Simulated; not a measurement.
# SnTl2As2S6, a composed functional: a self-consistent calculation at fixed positions

Program: an electronic-structure code (development build), plane waves with its own PAW datasets. The cell is strained, with displaced atoms. It was generated, and needn't be a real material.

## Input

Lengths are in Å, energies in eV and positions fractional. Keys for the starting density, mixing and convergence are left out.

```yaml
crystal:
  lattice:
    - [6.823626, 0.240868, 0.174142]
    - [-3.203215, 5.568665, -0.077901]
    - [0.186759, 0.011355, 7.183524]
  atoms:
    - { symbol: Sn, position: [0.04117, 0.985199, 0.971575] }
    - { symbol: Tl, position: [0.302985, 0.631007, 0.35442] }
    - { symbol: Tl, position: [0.694703, 0.347733, 0.643957] }
    - { symbol: As, position: [0.321333, 0.634808, 0.911937] }
    - { symbol: As, position: [0.659388, 0.359588, 0.081287] }
    - { symbol: S, position: [0.196911, 0.336774, 0.804464] }
    - { symbol: S, position: [0.665403, 0.927904, 0.795949] }
    - { symbol: S, position: [0.179575, 0.823218, 0.751149] }
    - { symbol: S, position: [0.806968, 0.675655, 0.222019] }
    - { symbol: S, position: [0.387456, 0.159005, 0.221001] }
    - { symbol: S, position: [0.878937, 0.162812, 0.258994] }
kpoints:
  mp_grid: { grid: [3, 3, 3], shift: [0.5, 0.0, 0.5] }
magnetization:
  spin_polarized: false
scf:
  occupations: { method: fermi_dirac }
  lower_state_search: "off"
hamiltonian:
  pseudopotentials: { kind: paw }
  xc: { exchange: pbe, correlation: lda }
basis:
  ecutwfc: 420
```

## Result

- Free energy: -44458.9724 eV per cell, -4041.7248 eV per atom (its zero depends on the PAW datasets)
- Energy extrapolated to zero smearing: -44458.9584 eV per cell
- Valence electrons: 106
- k-points at the start of the run: 14
- Spin: not polarised

Electrons near each atom are the smooth valence density's integral over a sphere (radii in Å: Sn 1.40, Tl 1.40, As 1.40, S 1.32). The spheres may overlap, only waves up to 11 Å⁻¹ are summed, and the values aren't ionic charges.

| Atom | Electrons |
|---|---|
| Sn 1 | 12.38 |
| Tl 2 | 11.16 |
| Tl 3 | 11.18 |
| As 4 | 14.77 |
| As 5 | 14.70 |
| S 6 | 6.01 |
| S 7 | 5.30 |
| S 8 | 5.53 |
| S 9 | 5.53 |
| S 10 | 5.68 |
| S 11 | 5.17 |

Long-wave Fourier components of the smooth valence density, as the integral over the cell of the density times exp(-iG·r), in electrons:

| h k l | d, Å | Re | Im |
|---|---|---|---|
| 0 0 1 | 7.176 | 26.6 | 2.12 |
| 1 0 0 | 6.030 | -5.93 | -3.69 |
| 0 1 0 | 5.678 | -11.7 | -1.72 |
| 1 -1 0 | 5.660 | -6.69 | -2.44 |
| 1 0 1 | 4.724 | 8.46 | -1.63 |
| 1 -1 1 | 4.539 | 5.05 | -6.19 |
| 1 0 -1 | 4.516 | -2.17 | -5.16 |
| 0 1 1 | 4.454 | 0.73 | 3.66 |
| 0 1 -1 | 4.452 | 7.78 | -2.48 |
| 1 -1 -1 | 4.355 | 14.3 | -1.28 |
| 0 0 2 | 3.588 | -3.19 | 5.63 |
| 1 1 0 | 3.414 | 38.5 | 3.45 |
| 2 -1 0 | 3.402 | 38.9 | -0.79 |
| 1 -2 0 | 3.211 | 34.1 | -2.22 |

This state isn't known to be the ground state.
